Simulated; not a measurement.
# Pb5Nb4, a composed functional: a self-consistent calculation at fixed positions

Program: an electronic-structure code (development build), plane waves with its own PAW datasets. The cell is a known structure type with other elements put in, at an estimated volume. It was generated, and needn't be a real material.

## Input

Lengths are in Å, energies in eV and positions fractional. Keys for the starting density, mixing and convergence are left out.

```yaml
crystal:
  lattice:
    - [0.0, 0.0, 5.424592]
    - [4.337276, -4.337276, 2.712296]
    - [4.337276, 4.337276, -2.712296]
  atoms:
    - { symbol: Pb, position: [0.5, 0.0, 0.0] }
    - { symbol: Pb, position: [0.3, 0.8, 0.4] }
    - { symbol: Pb, position: [0.1, 0.6, 0.8] }
    - { symbol: Pb, position: [0.7, 0.2, 0.6] }
    - { symbol: Pb, position: [0.9, 0.4, 0.2] }
    - { symbol: Nb, position: [0.2, 0.2, 0.6] }
    - { symbol: Nb, position: [0.4, 0.4, 0.2] }
    - { symbol: Nb, position: [0.8, 0.8, 0.4] }
    - { symbol: Nb, position: [0.6, 0.6, 0.8] }
kpoints:
  mp_grid: { grid: [4, 3, 3], shift: [0.5, 0.5, 0.5] }
magnetization:
  spin_polarized: false
scf:
  occupations: { method: fermi_dirac }
  lower_state_search: "off"
hamiltonian:
  pseudopotentials: { kind: paw }
  xc:
    exchange: { pbe: { weight: 1.0, kappa: 1.099, mu: 0.2004 } }
    correlation: pbe
basis:
  ecutwfc: 420
```

## Result

- Free energy: -77567.6846 eV per cell, -8618.6316 eV per atom (its zero depends on the PAW datasets)
- Energy extrapolated to zero smearing: -77567.5739 eV per cell
- Valence electrons: 122
- k-points at the start of the run: 18
- Spin: not polarised

Electrons near each atom are the smooth valence density's integral over a sphere (radii in Å: Pb 1.40, Nb 1.40). The spheres may overlap, only waves up to 11 Å⁻¹ are summed, and the values aren't ionic charges.

| Atom | Electrons |
|---|---|
| Pb 1 | 12.31 |
| Pb 2 | 12.44 |
| Pb 3 | 12.44 |
| Pb 4 | 12.44 |
| Pb 5 | 12.44 |
| Nb 6 | 11.48 |
| Nb 7 | 11.48 |
| Nb 8 | 11.48 |
| Nb 9 | 11.48 |

Long-wave Fourier components of the smooth valence density, as its integral over the cell times exp(-iG·r), in electrons:

| h k l | d, Å | Re | Im |
|---|---|---|---|
| 0 0 1 | 6.134 | -10.9 | 0.00 |
| 0 1 0 | 6.134 | -10.9 | 0.00 |
| 1 0 0 | 4.599 | -9.65 | 0.00 |
| 1 0 -1 | 4.599 | -9.65 | 0.00 |
| 1 1 0 | 4.599 | -9.65 | 0.00 |
| 1 1 -1 | 4.599 | -9.65 | 0.00 |
| 0 1 1 | 4.337 | -9.38 | 0.00 |
| 0 1 -1 | 4.337 | -9.38 | 0.00 |
| 1 0 1 | 3.155 | -7.23 | 0.00 |
| 1 0 -2 | 3.155 | -10.8 | 0.00 |
| 1 1 1 | 3.155 | -10.8 | 0.00 |
| 1 1 -2 | 3.155 | -7.23 | 0.00 |
| 1 2 0 | 3.155 | -7.23 | 0.00 |
| 1 2 -1 | 3.155 | -10.8 | 0.00 |

This state isn't known to be the ground state.
